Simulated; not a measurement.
# InNSc3, a composed functional: a self-consistent calculation at fixed positions

Program: an electronic-structure code (development build), plane waves with its own PAW datasets. The cell is strained, with displaced atoms. It was generated, and needn't be a real material.

## Input

Lengths are in Å, energies in eV and positions fractional. Keys for the starting density, mixing and convergence are left out.

```yaml
crystal:
  lattice:
    - [4.434541, 0.034787, -0.046552]
    - [0.034787, 4.441975, 0.043496]
    - [-0.046552, 0.043496, 4.509161]
  atoms:
    - { symbol: In, position: [0.992059, 0.997947, 0.998113] }
    - { symbol: "N", position: [0.502172, 0.492803, 0.490484] }
    - { symbol: Sc, position: [0.50501, 0.498523, 0.991794] }
    - { symbol: Sc, position: [0.000953, 0.503788, 0.493545] }
    - { symbol: Sc, position: [0.497289, 0.998653, 0.506247] }
kpoints:
  mp_grid: { grid: [4, 4, 4], shift: [0.0, 0.0, 0.5] }
magnetization:
  spin_polarized: false
scf:
  occupations: { method: methfessel_paxton, width: 0.043 }
  lower_state_search: "off"
hamiltonian:
  pseudopotentials: { kind: paw }
  xc: { exchange: { b88: 0.72, rpbe: 0.28 }, correlation: pbe }
basis:
  ecutwfc: 420
```

## Result

- Free energy: -12426.9342 eV per cell, -2485.3868 eV per atom (its zero depends on the PAW datasets)
- Energy extrapolated to zero smearing: -12426.9342 eV per cell
- Valence electrons: 51
- k-points at the start of the run: 32
- Spin: not polarised

Electrons near each atom are the smooth valence density's integral over a sphere (radii in Å: In 1.40, N 1.02, Sc 1.40). The spheres may overlap, only waves up to 11 Å⁻¹ are summed, and the values aren't ionic charges.

| Atom | Electrons |
|---|---|
| In 1 | 11.66 |
| N 2 | 4.92 |
| Sc 3 | 9.68 |
| Sc 4 | 9.72 |
| Sc 5 | 9.71 |

Long-wave Fourier components of the smooth valence density, as its integral over the cell times exp(-iG·r), in electrons:

| h k l | d, Å | Re | Im |
|---|---|---|---|
| 0 0 1 | 4.508 | -2.53 | 0.29 |
| 0 1 0 | 4.441 | -2.53 | 0.13 |
| 1 0 0 | 4.433 | -2.54 | 0.63 |
| 0 1 1 | 3.195 | 4.99 | 0.50 |
| 1 0 -1 | 3.195 | 5.00 | 1.27 |
| 1 1 0 | 3.163 | 4.93 | 0.50 |
| 0 1 -1 | 3.133 | 4.91 | -0.50 |
| 1 0 1 | 3.128 | 4.89 | 0.15 |
| 1 -1 0 | 3.113 | 4.87 | -0.36 |
| 1 -1 -1 | 2.596 | 20.1 | 0.16 |
| 1 1 -1 | 2.590 | 20.0 | -0.02 |
| 1 1 1 | 2.588 | 20.0 | 0.35 |
| 1 -1 1 | 2.528 | 19.5 | 0.52 |
| 0 0 2 | 2.254 | 22.3 | 0.94 |

This state isn't known to be the ground state.
